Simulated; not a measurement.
# S8Cd2Er4, a composed functional: a self-consistent calculation at fixed positions

Program: an electronic-structure code (development build), plane waves with its own PAW datasets. The cell is a crystal's, with a point defect. It was generated, and needn't be a real material.

## Input

Lengths are in Å, energies in eV and positions fractional. Keys for the starting density, mixing and convergence are left out.

```yaml
crystal:
  lattice:
    - [-0.027166, 5.754896, 5.548411]
    - [5.831488, -0.028712, 5.549957]
    - [5.764221, 5.689175, 0.038555]
  atoms:
    - { symbol: S, position: [0.134912, 0.112276, 0.142926] }
    - { symbol: Cd, position: [0.899952, 0.876532, 0.892171] }
    - { symbol: Er, position: [0.521632, 0.449544, 0.538842] }
    - { symbol: Er, position: [0.957936, 0.512278, 0.531591] }
    - { symbol: Er, position: [0.474978, 0.514209, 0.997566] }
    - { symbol: Er, position: [0.535043, 0.986144, 0.485462] }
    - { symbol: S, position: [0.278673, 0.24108, 0.25879] }
    - { symbol: S, position: [0.30887, 0.747404, 0.715742] }
    - { symbol: S, position: [0.206414, 0.287227, 0.710191] }
    - { symbol: S, position: [0.743561, 0.315267, 0.711865] }
    - { symbol: S, position: [0.727037, 0.246181, 0.249242] }
    - { symbol: S, position: [0.730876, 0.739225, 0.733798] }
    - { symbol: Cd, position: [0.216903, 0.763019, 0.258502] }
    - { symbol: S, position: [0.747574, 0.755676, 0.271264] }
kpoints:
  mp_grid: { grid: [3, 3, 3], shift: [0.0, 0.5, 0.5] }
magnetization:
  spin_polarized: false
scf:
  occupations: { method: fermi_dirac }
  lower_state_search: "off"
hamiltonian:
  pseudopotentials: { kind: paw }
  xc:
    exchange: { pbe: { weight: 1.0, kappa: 0.829, mu: 0.1744 } }
    correlation: pbe
total_charge: -1
basis:
  ecutwfc: 420
```

## Result

- Free energy: -71698.6009 eV per cell, -5121.3286 eV per atom (its zero depends on the PAW datasets)
- Energy extrapolated to zero smearing: -71697.4807 eV per cell
- Valence electrons: 177
- k-points at the start of the run: 14
- Spin: not polarised

Electrons near each atom are the smooth valence density's integral over a sphere (radii in Å: S 1.32, Cd 1.40, Er 1.40). The spheres may overlap, only waves up to 11 Å⁻¹ are summed, and the values aren't ionic charges.

| Atom | Electrons |
|---|---|
| S 1 | 5.14 |
| Cd 2 | 18.56 |
| Er 3 | 20.13 |
| Er 4 | 20.40 |
| Er 5 | 20.08 |
| Er 6 | 20.18 |
| S 7 | 5.22 |
| S 8 | 5.41 |
| S 9 | 5.29 |
| S 10 | 5.66 |
| S 11 | 5.29 |
| S 12 | 5.46 |
| Cd 13 | 18.90 |
| S 14 | 5.41 |

Long-wave Fourier components of the smooth valence density, as its integral over the cell times exp(-iG·r), in electrons:

| h k l | d, Å | Re | Im |
|---|---|---|---|
| 0 1 0 | 6.604 | -23.3 | 21.7 |
| 1 0 0 | 6.603 | -20.5 | 3.80 |
| 1 1 1 | 6.564 | 34.9 | 1.62 |
| 0 0 1 | 6.504 | -27.2 | 1.17 |
| 0 1 1 | 5.811 | 14.1 | 0.77 |
| 1 0 1 | 5.736 | -10.3 | -3.95 |
| 1 1 0 | 5.530 | 15.0 | 15.4 |
| 1 -1 0 | 4.116 | 7.72 | -10.5 |
| 1 1 2 | 4.049 | -31.8 | 5.66 |
| 1 2 1 | 4.020 | -8.19 | 10.1 |
| 2 1 1 | 3.994 | -29.6 | 2.32 |
| 1 0 -1 | 3.991 | 32.2 | -10.1 |
| 0 1 -1 | 3.968 | 5.89 | 19.0 |
| 0 2 1 | 3.504 | -38.0 | 13.5 |

This state isn't known to be the ground state.
